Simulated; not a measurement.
# RhSm, r2SCAN: a self-consistent calculation at fixed positions

Program: an electronic-structure code (development build), plane waves with its own PAW datasets. The cell is strained, with displaced atoms. It was generated, and needn't be a real material.

## Input

Lengths are in Å, energies in eV and positions fractional. Keys for the starting density, mixing and convergence are left out.

```yaml
crystal:
  lattice:
    - [3.514221, -0.019361, 0.07877]
    - [-0.019361, 3.566048, 0.006391]
    - [0.07877, 0.006391, 3.461913]
  atoms:
    - { symbol: Rh, position: [0.870253, 0.054133, 0.984355], spin: 1.0 }
    - { symbol: Sm, position: [0.463293, 0.496657, 0.513522], spin: -5.0 }
kpoints:
  mp_grid: { grid: [5, 5, 5], shift: [0.5, 0.5, 0.5] }
magnetization:
  spin_polarized: true
scf:
  occupations: { method: fermi_dirac }
hamiltonian:
  pseudopotentials: { kind: paw }
  xc: r2scan
basis:
  ecutwfc: 500
```

## Result

- Free energy: -14674.2807 eV per cell, -7337.1403 eV per atom (its zero depends on the PAW datasets)
- Energy extrapolated to zero smearing: -14674.2239 eV per cell
- Valence electrons: 33
- k-points at the start of the run: 63
- Spin: collinear
- Total spin moment of the cell: about -5.5 μB

Electrons near each atom are the smooth valence density's integral over a sphere (radii in Å: Rh 1.40, Sm 1.40). The spheres may overlap, only waves up to 11 Å⁻¹ are summed, and the values aren't ionic charges. The spin moments are the program's own, from other spheres that don't overlap.

| Atom | Electrons | Spin moment, μB |
|---|---|---|
| Rh 1 | 16.28 | 0.21 |
| Sm 2 | 13.86 | -5.39 |

Long-wave Fourier components of the smooth valence density, as the integral over the cell of the density times exp(-iG·r), in electrons:

| h k l | d, Å | Re | Im |
|---|---|---|---|
| 0 1 0 | 3.566 | 1.45 | -4.33 |
| 1 0 0 | 3.511 | -1.43 | 6.58 |
| 0 0 1 | 3.459 | 2.14 | 2.03 |
| 1 0 1 | 2.522 | 12.7 | 8.27 |
| 1 -1 0 | 2.516 | 10.6 | 9.79 |
| 1 1 0 | 2.488 | 14.8 | 5.85 |
| 0 1 1 | 2.488 | 15.7 | -2.61 |
| 0 1 -1 | 2.478 | 15.0 | -3.04 |
| 1 0 -1 | 2.410 | 12.9 | 7.79 |
| 1 -1 1 | 2.064 | -3.25 | 5.92 |
| 1 1 1 | 2.054 | 0.48 | 2.86 |
| 1 -1 -1 | 2.007 | -1.70 | 4.30 |
| 1 1 -1 | 1.987 | 1.31 | 0.73 |
| 0 2 0 | 1.783 | 8.29 | -3.27 |

This state isn't known to be the ground state. An open f shell has many self-consistent states, and a run often ends in a higher one.
